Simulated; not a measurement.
# F2Al2Cu2S2, PBE: a self-consistent calculation at fixed positions

Program: an electronic-structure code (development build), plane waves with its own PAW datasets. The cell is a known structure type with other elements put in, at an estimated volume. It was generated, and needn't be a real material.

## Input

Lengths are in Å, energies in eV and positions fractional. Keys for the starting density, mixing and convergence are left out.

```yaml
crystal:
  lattice:
    - [3.626562, 0.0, 0.0]
    - [0.0, 3.626562, 0.0]
    - [0.0, 0.0, 7.936376]
  atoms:
    - { symbol: F, position: [0.25, 0.75, 0.5] }
    - { symbol: F, position: [0.75, 0.25, 0.5] }
    - { symbol: Al, position: [0.25, 0.25, 0.1708] }
    - { symbol: Al, position: [0.75, 0.75, 0.8292] }
    - { symbol: Cu, position: [0.25, 0.75, 0.0] }
    - { symbol: Cu, position: [0.75, 0.25, 0.0] }
    - { symbol: S, position: [0.25, 0.25, 0.6646] }
    - { symbol: S, position: [0.75, 0.75, 0.3354] }
kpoints:
  mp_grid: { grid: [5, 5, 3], shift: [0.5, 0.5, 0.0] }
magnetization:
  spin_polarized: false
scf:
  occupations: { method: fermi_dirac }
  lower_state_search: "off"
hamiltonian:
  pseudopotentials: { kind: paw }
  xc: pbe
total_charge: 1
basis:
  ecutwfc: 420
```

## Result

- Free energy: -17748.0895 eV per cell, -2218.5112 eV per atom (its zero depends on the PAW datasets)
- Energy extrapolated to zero smearing: -17748.0062 eV per cell
- Valence electrons: 69
- k-points at the start of the run: 12
- Spin: not polarised

Electrons near each atom are the smooth valence density's integral over a sphere (radii in Å: F 0.96, Al 1.40, Cu 1.40, S 1.32). The spheres may overlap, only waves up to 11 Å⁻¹ are summed, and the values aren't ionic charges.

| Atom | Electrons |
|---|---|
| F 1 | 6.59 |
| F 2 | 6.59 |
| Al 3 | 2.28 |
| Al 4 | 2.28 |
| Cu 5 | 19.00 |
| Cu 6 | 19.00 |
| S 7 | 4.89 |
| S 8 | 4.89 |

Long-wave Fourier components of the smooth valence density, as its integral over the cell times exp(-iG·r), in electrons:

| h k l | d, Å | Re | Im |
|---|---|---|---|
| 0 0 1 | 7.936 | 19.7 | 0.00 |
| 0 0 2 | 3.968 | 39.7 | 0.00 |
| 0 1 1 | 3.299 | 3.97 | 0.00 |
| 0 1 -1 | 3.299 | -3.97 | 0.00 |
| 1 0 1 | 3.299 | 3.97 | 0.00 |
| 1 0 -1 | 3.299 | -3.97 | 0.00 |
| 0 1 2 | 2.677 | -3.94 | 0.00 |
| 0 1 -2 | 2.677 | 3.94 | 0.00 |
| 1 0 2 | 2.677 | -3.94 | 0.00 |
| 1 0 -2 | 2.677 | 3.94 | 0.00 |
| 0 0 3 | 2.646 | 20.6 | 0.00 |
| 1 1 0 | 2.564 | 32.9 | 0.00 |
| 1 -1 0 | 2.564 | -32.9 | 0.00 |
| 1 1 1 | 2.440 | 17.8 | 0.00 |

This state isn't known to be the ground state.
